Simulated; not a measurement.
# Sn8O23Ba8, PBE: a self-consistent calculation at fixed positions

Program: an electronic-structure code (development build), plane waves with its own PAW datasets. The cell is a crystal's, with a point defect. It was generated, and needn't be a real material.

## Input

Lengths are in Å, energies in eV and positions fractional. Keys for the starting density, mixing and convergence are left out.

```yaml
crystal:
  lattice:
    - [8.24803854, 0.0, 0.0]
    - [0.0, 8.24803854, 0.0]
    - [0.0, 0.0, 8.24803854]
  atoms:
    - { symbol: Sn, position: [0.0, 0.0, 0.0] }
    - { symbol: Sn, position: [0.0, 0.0, 0.5] }
    - { symbol: Sn, position: [0.0, 0.5, 0.0] }
    - { symbol: Sn, position: [0.0, 0.5, 0.5] }
    - { symbol: Sn, position: [0.5, 0.0, 0.0] }
    - { symbol: Sn, position: [0.5, 0.0, 0.5] }
    - { symbol: Sn, position: [0.5, 0.5, 0.0], spin: 0.5 }
    - { symbol: Sn, position: [0.5, 0.5, 0.5], spin: 0.5 }
    - { symbol: O, position: [0.25, 0.0, 0.0] }
    - { symbol: O, position: [0.25, 0.0, 0.5] }
    - { symbol: O, position: [0.25, 0.5, 0.0] }
    - { symbol: O, position: [0.25, 0.5, 0.5] }
    - { symbol: O, position: [0.75, 0.0, 0.0] }
    - { symbol: O, position: [0.75, 0.0, 0.5] }
    - { symbol: O, position: [0.75, 0.5, 0.0] }
    - { symbol: O, position: [0.75, 0.5, 0.5] }
    - { symbol: O, position: [0.0, 0.25, 0.0] }
    - { symbol: O, position: [0.0, 0.25, 0.5] }
    - { symbol: O, position: [0.0, 0.75, 0.0] }
    - { symbol: O, position: [0.0, 0.75, 0.5] }
    - { symbol: O, position: [0.5, 0.25, 0.0] }
    - { symbol: O, position: [0.5, 0.25, 0.5] }
    - { symbol: O, position: [0.5, 0.75, 0.0] }
    - { symbol: O, position: [0.5, 0.75, 0.5] }
    - { symbol: O, position: [0.0, 0.0, 0.25] }
    - { symbol: O, position: [0.0, 0.0, 0.75] }
    - { symbol: O, position: [0.0, 0.5, 0.25] }
    - { symbol: O, position: [0.0, 0.5, 0.75] }
    - { symbol: O, position: [0.5, 0.0, 0.25] }
    - { symbol: O, position: [0.5, 0.0, 0.75] }
    - { symbol: O, position: [0.5, 0.5, 0.25] }
    - { symbol: Ba, position: [0.25, 0.25, 0.25] }
    - { symbol: Ba, position: [0.25, 0.25, 0.75] }
    - { symbol: Ba, position: [0.25, 0.75, 0.25] }
    - { symbol: Ba, position: [0.25, 0.75, 0.75] }
    - { symbol: Ba, position: [0.75, 0.25, 0.25] }
    - { symbol: Ba, position: [0.75, 0.25, 0.75] }
    - { symbol: Ba, position: [0.75, 0.75, 0.25] }
    - { symbol: Ba, position: [0.75, 0.75, 0.75] }
kpoints:
  mp_grid: { grid: [3, 3, 3], shift: [0.0, 0.0, 0.0] }
magnetization:
  spin_polarized: true
scf:
  occupations: { method: fermi_dirac }
hamiltonian:
  pseudopotentials: { kind: paw }
  xc: pbe
basis:
  ecutwfc: 420
total_charge: 1
```

## Result

- Free energy: -108878.1076 eV per cell, -2791.7463 eV per atom (its zero depends on the PAW datasets)
- Energy extrapolated to zero smearing: -108878.0693 eV per cell
- Valence electrons: 329
- k-points at the start of the run: 6
- Spin: collinear

Electrons near each atom are the smooth valence density's integral over a sphere (radii in Å: Sn 1.40, O 0.95, Ba 1.40). The spheres may overlap, only waves up to 11 Å⁻¹ are summed, and the values aren't ionic charges. The spin moments are the program's own, from other spheres that don't overlap.

| Atom | Electrons | Spin moment, μB |
|---|---|---|
| Sn 1 | 12.73 | 0.00 |
| Sn 2 | 12.73 | 0.00 |
| Sn 3 | 12.73 | 0.00 |
| Sn 4 | 12.73 | 0.00 |
| Sn 5 | 12.73 | 0.00 |
| Sn 6 | 12.73 | 0.00 |
| Sn 7 | 12.62 | 0.01 |
| Sn 8 | 12.62 | 0.01 |
| O 9 | 5.72 | 0.00 |
| O 10 | 5.72 | 0.00 |
| O 11 | 5.71 | 0.02 |
| O 12 | 5.71 | 0.02 |
| O 13 | 5.72 | 0.00 |
| O 14 | 5.72 | 0.00 |
| O 15 | 5.71 | 0.02 |
| O 16 | 5.71 | 0.02 |
| O 17 | 5.72 | 0.00 |
| O 18 | 5.72 | 0.00 |
| O 19 | 5.72 | 0.00 |
| O 20 | 5.72 | 0.00 |
| O 21 | 5.71 | 0.02 |
| O 22 | 5.71 | 0.02 |
| O 23 | 5.71 | 0.02 |
| O 24 | 5.71 | 0.02 |
| O 25 | 5.72 | 0.00 |
| O 26 | 5.71 | 0.01 |
| O 27 | 5.71 | 0.01 |
| O 28 | 5.72 | 0.00 |
| O 29 | 5.71 | 0.01 |
| O 30 | 5.72 | 0.00 |
| O 31 | 5.72 | 0.00 |
| Ba 32 | 7.39 | 0.00 |
| Ba 33 | 7.38 | 0.00 |
| Ba 34 | 7.39 | 0.00 |
| Ba 35 | 7.38 | 0.00 |
| Ba 36 | 7.39 | 0.00 |
| Ba 37 | 7.38 | 0.00 |
| Ba 38 | 7.39 | 0.00 |
| Ba 39 | 7.38 | 0.00 |

Long-wave Fourier components of the smooth valence density, as its integral over the cell times exp(-iG·r), in electrons:

| h k l | d, Å | Re | Im |
|---|---|---|---|
| 0 0 1 | 8.248 | 0.00 | -5.94 |
| 0 1 0 | 8.248 | 5.95 | 0.00 |
| 1 0 0 | 8.248 | 5.95 | 0.00 |
| 0 1 1 | 5.832 | 0.00 | 5.71 |
| 0 1 -1 | 5.832 | 0.00 | -5.71 |
| 1 0 1 | 5.832 | 0.00 | 5.71 |
| 1 0 -1 | 5.832 | 0.00 | -5.71 |
| 1 1 0 | 5.832 | -5.69 | 0.00 |
| 1 -1 0 | 5.832 | -5.69 | 0.00 |
| 1 1 1 | 4.762 | 0.00 | -5.55 |
| 1 1 -1 | 4.762 | 0.00 | 5.55 |
| 1 -1 1 | 4.762 | 0.00 | -5.55 |
| 1 -1 -1 | 4.762 | 0.00 | 5.55 |
| 0 0 2 | 4.124 | 83.6 | 0.00 |

This state isn't known to be the ground state.
